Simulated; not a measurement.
# NaO2F2, a composed functional: a self-consistent calculation at fixed positions

Program: an electronic-structure code (development build), plane waves with its own PAW datasets. The system is an isolated atom, molecule or cluster in a periodic box.

## Input

Lengths are in Å, energies in eV and positions fractional. Keys for the starting density, mixing and convergence are left out.

```yaml
crystal:
  lattice:
    - [12.849445, 0.0, 0.0]
    - [0.0, 12.849445, 0.0]
    - [0.0, 0.0, 12.849445]
  atoms:
    - { symbol: Na, position: [0.5, 0.5, 0.5] }
    - { symbol: O, position: [0.644935093, 0.5, 0.5] }
    - { symbol: O, position: [0.5, 0.644935093, 0.5] }
    - { symbol: F, position: [0.343578292, 0.5, 0.5] }
    - { symbol: F, position: [0.5, 0.343578292, 0.5] }
kpoints:
  mp_grid: { grid: [1, 1, 1], shift: [0.0, 0.0, 0.0] }
magnetization:
  spin_polarized: true
scf:
  occupations: { method: fermi_dirac }
hamiltonian:
  pseudopotentials: { kind: paw }
  xc: { exchange: b88, correlation: lda }
basis:
  ecutwfc: 420
```

## Result

- Free energy: -4278.2292 eV per cell, -855.6458 eV per atom (its zero depends on the PAW datasets)
- Energy extrapolated to zero smearing: -4278.1511 eV per cell
- Valence electrons: 35
- k-points at the start of the run: 1 (the crystal's symmetry wasn't imposed)
- Spin: collinear
- Total spin moment of the cell: about 5.0 μB

Electrons near each atom are the smooth valence density's integral over a sphere (radii in Å: Na 1.40, O 0.95, F 0.96). The spheres may overlap, only waves up to 11 Å⁻¹ are summed, and the values aren't ionic charges. The spin moments are the program's own, from other spheres that don't overlap.

| Atom | Electrons | Spin moment, μB |
|---|---|---|
| Na 1 | 9.38 | 0.02 |
| O 2 | 5.12 | 1.52 |
| O 3 | 5.11 | 1.54 |
| F 4 | 6.45 | 0.57 |
| F 5 | 6.45 | 0.58 |

Long-wave Fourier components of the smooth valence density, as its integral over the cell times exp(-iG·r), in electrons:

| h k l | d, Å | Re | Im |
|---|---|---|---|
| 0 0 1 | 12.849 | -34.4 | 0.00 |
| 0 1 0 | 12.849 | -28.9 | -1.29 |
| 1 0 0 | 12.849 | -28.9 | -1.27 |
| 0 1 1 | 9.086 | 28.4 | 1.27 |
| 0 1 -1 | 9.086 | 28.4 | 1.27 |
| 1 0 1 | 9.086 | 28.4 | 1.27 |
| 1 0 -1 | 9.086 | 28.4 | 1.27 |
| 1 1 0 | 9.086 | 23.0 | 2.54 |
| 1 -1 0 | 9.086 | 23.0 | -0.03 |
| 1 1 1 | 7.419 | -22.7 | -2.52 |
| 1 1 -1 | 7.419 | -22.7 | -2.52 |
| 1 -1 1 | 7.419 | -22.7 | 0.02 |
| 1 -1 -1 | 7.419 | -22.7 | 0.02 |
| 0 0 2 | 6.425 | 32.6 | 0.00 |

This state isn't known to be the ground state.
